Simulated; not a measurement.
# Y2Ge2K2S8Se, revPBE: a self-consistent calculation at fixed positions

Program: an electronic-structure code (development build), plane waves with its own PAW datasets. The cell is a crystal's, with a point defect. It was generated, and needn't be a real material.

## Input

Lengths are in Å, energies in eV and positions fractional. Keys for the starting density, mixing and convergence are left out.

```yaml
crystal:
  lattice:
    - [6.532538, -0.001983, -0.009528]
    - [-0.002049, 6.865898, 0.024206]
    - [-2.726838, 0.030667, 8.519363]
  atoms:
    - { symbol: "Y", position: [0.230119, 0.483256, 0.553559] }
    - { symbol: "Y", position: [0.77506, 0.98078, 0.445452] }
    - { symbol: Ge, position: [0.782796, 0.520615, 0.674999] }
    - { symbol: Ge, position: [0.21912, 0.011888, 0.32487] }
    - { symbol: K, position: [0.270023, 0.500517, 0.062265] }
    - { symbol: K, position: [0.730446, 0.007971, 0.928353] }
    - { symbol: S, position: [0.571884, 0.519851, 0.835026] }
    - { symbol: S, position: [0.421089, 0.015299, 0.157724] }
    - { symbol: S, position: [0.02215, 0.753503, 0.717705] }
    - { symbol: S, position: [0.969608, 0.254324, 0.274564] }
    - { symbol: S, position: [0.992975, 0.247305, 0.706305] }
    - { symbol: S, position: [0.006273, 0.753746, 0.293527] }
    - { symbol: S, position: [0.562615, 0.582656, 0.432987] }
    - { symbol: S, position: [0.426229, 0.080914, 0.571637] }
    - { symbol: Se, position: [0.245176, 0.012555, 0.777361] }
kpoints:
  mp_grid: { grid: [3, 3, 2], shift: [0.5, 0.5, 0.0] }
magnetization:
  spin_polarized: false
scf:
  occupations: { method: fermi_dirac, width: 0.1137 }
  lower_state_search: "off"
hamiltonian:
  pseudopotentials: { kind: paw }
  xc: revpbe
basis:
  ecutwfc: 420
```

## Result

- Free energy: -32110.1950 eV per cell, -2140.6797 eV per atom (its zero depends on the PAW datasets)
- Energy extrapolated to zero smearing: -32110.1158 eV per cell
- Valence electrons: 132
- k-points at the start of the run: 10
- Spin: not polarised

Electrons near each atom are the smooth valence density's integral over a sphere (radii in Å: Y 1.40, Ge 1.40, K 1.40, S 1.32, Se 1.40). The spheres may overlap, only waves up to 11 Å⁻¹ are summed, and the values aren't ionic charges.

| Atom | Electrons |
|---|---|
| Y 1 | 8.69 |
| Y 2 | 8.69 |
| Ge 3 | 13.41 |
| Ge 4 | 13.30 |
| K 5 | 7.80 |
| K 6 | 7.82 |
| S 7 | 5.33 |
| S 8 | 5.30 |
| S 9 | 5.58 |
| S 10 | 5.33 |
| S 11 | 5.53 |
| S 12 | 5.39 |
| S 13 | 5.38 |
| S 14 | 5.40 |
| Se 15 | 15.21 |

Long-wave Fourier components of the smooth valence density, as its integral over the cell times exp(-iG·r), in electrons:

| h k l | d, Å | Re | Im |
|---|---|---|---|
| 0 0 1 | 8.515 | -21.8 | 15.4 |
| 0 1 0 | 6.866 | 14.8 | -0.48 |
| 1 0 0 | 6.219 | 7.67 | -14.6 |
| 1 0 -1 | 5.967 | 1.75 | -2.62 |
| 0 1 1 | 5.363 | 2.95 | -12.9 |
| 0 1 -1 | 5.327 | 1.93 | 10.5 |
| 1 1 0 | 4.613 | -4.23 | -14.9 |
| 1 -1 0 | 4.606 | 5.97 | -14.8 |
| 1 -1 -1 | 4.511 | -18.0 | 6.56 |
| 1 1 -1 | 4.496 | -7.96 | 9.57 |
| 1 0 1 | 4.419 | -14.5 | -2.23 |
| 0 0 2 | 4.258 | -18.7 | 4.32 |
| 1 0 -2 | 4.156 | -15.9 | 11.2 |
| 1 1 1 | 3.724 | 13.6 | 3.54 |

This state isn't known to be the ground state.
